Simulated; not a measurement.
# Cu2TmGe2, PBE: a self-consistent calculation at fixed positions

Program: an electronic-structure code (development build), plane waves with its own PAW datasets. The cell matches entry 1533159 of the Crystallography Open Database, at 1.043 times its volume per atom.

## Input

Lengths are in Å, energies in eV and positions fractional. Keys for the starting density, mixing and convergence are left out.

```yaml
crystal:
  lattice:
    - [0.0, 4.048178, 0.0]
    - [4.048178, 0.0, 0.0]
    - [2.024089, 2.024089, -5.237501]
  atoms:
    - { symbol: Cu, position: [0.3823, 0.3823, 0.2354] }
    - { symbol: Cu, position: [0.6177, 0.6177, 0.7646] }
    - { symbol: Tm, position: [0.0, 0.0, 0.0] }
    - { symbol: Ge, position: [0.75, 0.25, 0.5] }
    - { symbol: Ge, position: [0.25, 0.75, 0.5] }
kpoints:
  mp_grid: { grid: [5, 5, 4], shift: [0.5, 0.5, 0.5] }
magnetization:
  spin_polarized: false
scf:
  occupations: { method: fermi_dirac }
  lower_state_search: "off"
hamiltonian:
  pseudopotentials: { kind: paw }
  xc: pbe
basis:
  ecutwfc: 420
```

## Result

- Free energy: -34753.2629 eV per cell, -6950.6526 eV per atom (its zero depends on the PAW datasets)
- Energy extrapolated to zero smearing: -34753.0660 eV per cell
- Valence electrons: 89
- k-points at the start of the run: 30
- Spin: not polarised

Electrons near each atom are the smooth valence density's integral over a sphere (radii in Å: Cu 1.40, Tm 1.40, Ge 1.40). The spheres may overlap, only waves up to 11 Å⁻¹ are summed, and the values aren't ionic charges.

| Atom | Electrons |
|---|---|
| Cu 1 | 18.83 |
| Cu 2 | 18.83 |
| Tm 3 | 20.78 |
| Ge 4 | 13.07 |
| Ge 5 | 13.07 |

Long-wave Fourier components of the smooth valence density, as its integral over the cell times exp(-iG·r), in electrons:

| h k l | d, Å | Re | Im |
|---|---|---|---|
| 0 0 1 | 5.237 | -1.25 | 0.00 |
| 0 1 0 | 3.776 | -5.88 | 0.00 |
| 0 1 1 | 3.776 | -5.88 | 0.00 |
| 1 0 0 | 3.776 | -5.88 | 0.00 |
| 1 0 1 | 3.776 | -5.88 | 0.00 |
| 1 1 1 | 2.862 | 24.9 | 0.00 |
| 1 -1 0 | 2.862 | 24.9 | 0.00 |
| 0 1 2 | 2.644 | 31.1 | 0.00 |
| 0 1 -1 | 2.644 | 31.1 | 0.00 |
| 1 0 2 | 2.644 | 31.1 | 0.00 |
| 1 0 -1 | 2.644 | 31.1 | 0.00 |
| 0 0 2 | 2.619 | 5.48 | 0.00 |
| 1 1 0 | 2.512 | 33.8 | 0.00 |
| 1 1 2 | 2.512 | 33.8 | 0.00 |

This state isn't known to be the ground state.
